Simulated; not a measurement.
# Se2Cu3Cl2O5, r2SCAN: a self-consistent calculation at fixed positions

Program: an electronic-structure code (development build), plane waves with its own PAW datasets. The cell is a crystal's, with a point defect. It was generated, and needn't be a real material.

## Input

Lengths are in Å, energies in eV and positions fractional. Keys for the starting density, mixing and convergence are left out.

```yaml
crystal:
  lattice:
    - [4.463197, 3.210683, -0.024302]
    - [4.330247, -3.019627, 0.118791]
    - [2.506302, 0.219831, -7.197166]
  atoms:
    - { symbol: Se, position: [0.842141, 0.851006, 0.735261] }
    - { symbol: Se, position: [0.156849, 0.14589, 0.26016] }
    - { symbol: Cu, position: [0.014644, 0.004088, 0.991736] }
    - { symbol: Cu, position: [0.421943, 0.440747, 0.82612] }
    - { symbol: Cu, position: [0.577034, 0.570665, 0.174957] }
    - { symbol: Cl, position: [0.285088, 0.288768, 0.641839] }
    - { symbol: Cl, position: [0.697988, 0.738162, 0.368301] }
    - { symbol: O, position: [0.715657, 0.096882, 0.854439] }
    - { symbol: O, position: [0.272044, 0.880429, 0.149936] }
    - { symbol: O, position: [0.106638, 0.741663, 0.85784] }
    - { symbol: O, position: [0.343926, 0.334251, 0.137246] }
    - { symbol: O, position: [0.635122, 0.629241, 0.870487] }
kpoints:
  mp_grid: { grid: [4, 4, 3], shift: [0.5, 0.0, 0.5] }
magnetization:
  spin_polarized: false
scf:
  occupations: { method: fermi_dirac }
  lower_state_search: "off"
hamiltonian:
  pseudopotentials: { kind: paw }
  xc: r2scan
total_charge: 2
basis:
  ecutwfc: 500
```

## Result

- Free energy: -35864.2383 eV per cell, -2988.6865 eV per atom (its zero depends on the PAW datasets)
- Energy extrapolated to zero smearing: -35864.1019 eV per cell
- Valence electrons: 131
- k-points at the start of the run: 24
- Spin: not polarised

Electrons near each atom are the smooth valence density's integral over a sphere (radii in Å: Se 1.40, Cu 1.40, Cl 1.28, O 0.95). The spheres may overlap, only waves up to 11 Å⁻¹ are summed, and the values aren't ionic charges.

| Atom | Electrons |
|---|---|
| Se 1 | 16.27 |
| Se 2 | 16.33 |
| Cu 3 | 18.78 |
| Cu 4 | 18.80 |
| Cu 5 | 18.29 |
| Cl 6 | 6.09 |
| Cl 7 | 6.07 |
| O 8 | 5.86 |
| O 9 | 5.81 |
| O 10 | 5.73 |
| O 11 | 5.77 |
| O 12 | 5.62 |

Long-wave Fourier components of the smooth valence density, as its integral over the cell times exp(-iG·r), in electrons:

| h k l | d, Å | Re | Im |
|---|---|---|---|
| 0 0 1 | 7.218 | 41.8 | 5.26 |
| 1 0 0 | 5.048 | -5.61 | -5.61 |
| 0 1 0 | 4.925 | 1.76 | 6.31 |
| 1 0 1 | 4.672 | -11.1 | -0.41 |
| 0 1 1 | 4.388 | -3.06 | 1.73 |
| 1 1 1 | 4.238 | -17.3 | 4.04 |
| 1 1 0 | 4.167 | 24.0 | 1.79 |
| 0 1 -1 | 3.809 | 8.77 | 3.37 |
| 1 0 -1 | 3.751 | 12.2 | -7.49 |
| 0 0 2 | 3.609 | -31.8 | 6.00 |
| 1 0 2 | 3.319 | 12.2 | 3.94 |
| 1 1 2 | 3.294 | -3.95 | 3.44 |
| 1 1 -1 | 3.196 | 76.9 | -3.71 |
| 0 1 2 | 3.146 | 15.3 | -0.68 |

This state isn't known to be the ground state.
